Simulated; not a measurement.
# CuO2Ca2Cl2, PBE: a self-consistent calculation at fixed positions

Program: an electronic-structure code (development build), plane waves with its own PAW datasets. The cell is strained, with displaced atoms. It was generated, and needn't be a real material.

## Input

Lengths are in Å, energies in eV and positions fractional. Keys for the starting density, mixing and convergence are left out.

```yaml
crystal:
  lattice:
    - [-0.023309, 3.904039, 0.041946]
    - [3.975532, -0.023309, 0.007445]
    - [1.961692, 1.859126, -7.627152]
  atoms:
    - { symbol: Cu, position: [0.03519, 0.01588, 0.981322] }
    - { symbol: O, position: [0.511602, 0.999657, 0.006619] }
    - { symbol: O, position: [0.001051, 0.503858, 0.994274] }
    - { symbol: Ca, position: [0.439923, 0.432032, 0.178142] }
    - { symbol: Ca, position: [0.593978, 0.601462, 0.823689] }
    - { symbol: Cl, position: [0.147943, 0.194734, 0.636869] }
    - { symbol: Cl, position: [0.847604, 0.850647, 0.37694] }
kpoints:
  mp_grid: { grid: [5, 5, 3], shift: [0.0, 0.0, 0.5] }
magnetization:
  spin_polarized: false
scf:
  occupations: { method: fermi_dirac }
  lower_state_search: "off"
hamiltonian:
  pseudopotentials: { kind: paw }
  xc: pbe
basis:
  ecutwfc: 420
```

## Result

- Free energy: -13561.2208 eV per cell, -1937.3173 eV per atom (its zero depends on the PAW datasets)
- Energy extrapolated to zero smearing: -13561.2039 eV per cell
- Valence electrons: 65
- k-points at the start of the run: 38
- Spin: not polarised

Electrons near each atom are the smooth valence density's integral over a sphere (radii in Å: Cu 1.40, O 0.95, Ca 1.40, Cl 1.28). The spheres may overlap, only waves up to 11 Å⁻¹ are summed, and the values aren't ionic charges.

| Atom | Electrons |
|---|---|
| Cu 1 | 19.04 |
| O 2 | 5.71 |
| O 3 | 5.71 |
| Ca 4 | 8.54 |
| Ca 5 | 8.54 |
| Cl 6 | 6.21 |
| Cl 7 | 6.20 |

Long-wave Fourier components of the smooth valence density, as its integral over the cell times exp(-iG·r), in electrons:

| h k l | d, Å | Re | Im |
|---|---|---|---|
| 0 0 1 | 7.651 | 28.6 | 2.40 |
| 0 1 0 | 3.851 | 8.70 | -0.83 |
| 0 1 1 | 3.844 | 7.70 | 0.67 |
| 0 0 2 | 3.825 | 16.9 | 3.79 |
| 1 0 0 | 3.802 | 9.19 | -1.78 |
| 1 0 1 | 3.763 | 6.83 | 0.24 |
| 0 1 -1 | 3.141 | 7.89 | -2.03 |
| 1 0 -1 | 3.132 | 6.65 | -5.42 |
| 0 1 2 | 3.129 | 9.20 | 2.81 |
| 1 0 2 | 3.068 | 10.3 | 1.46 |
| 1 -1 0 | 2.802 | 22.1 | -0.50 |
| 1 1 1 | 2.769 | 21.1 | -5.64 |
| 1 -1 -1 | 2.642 | 6.68 | -3.65 |
| 1 -1 1 | 2.620 | 5.09 | -0.31 |

This state isn't known to be the ground state.
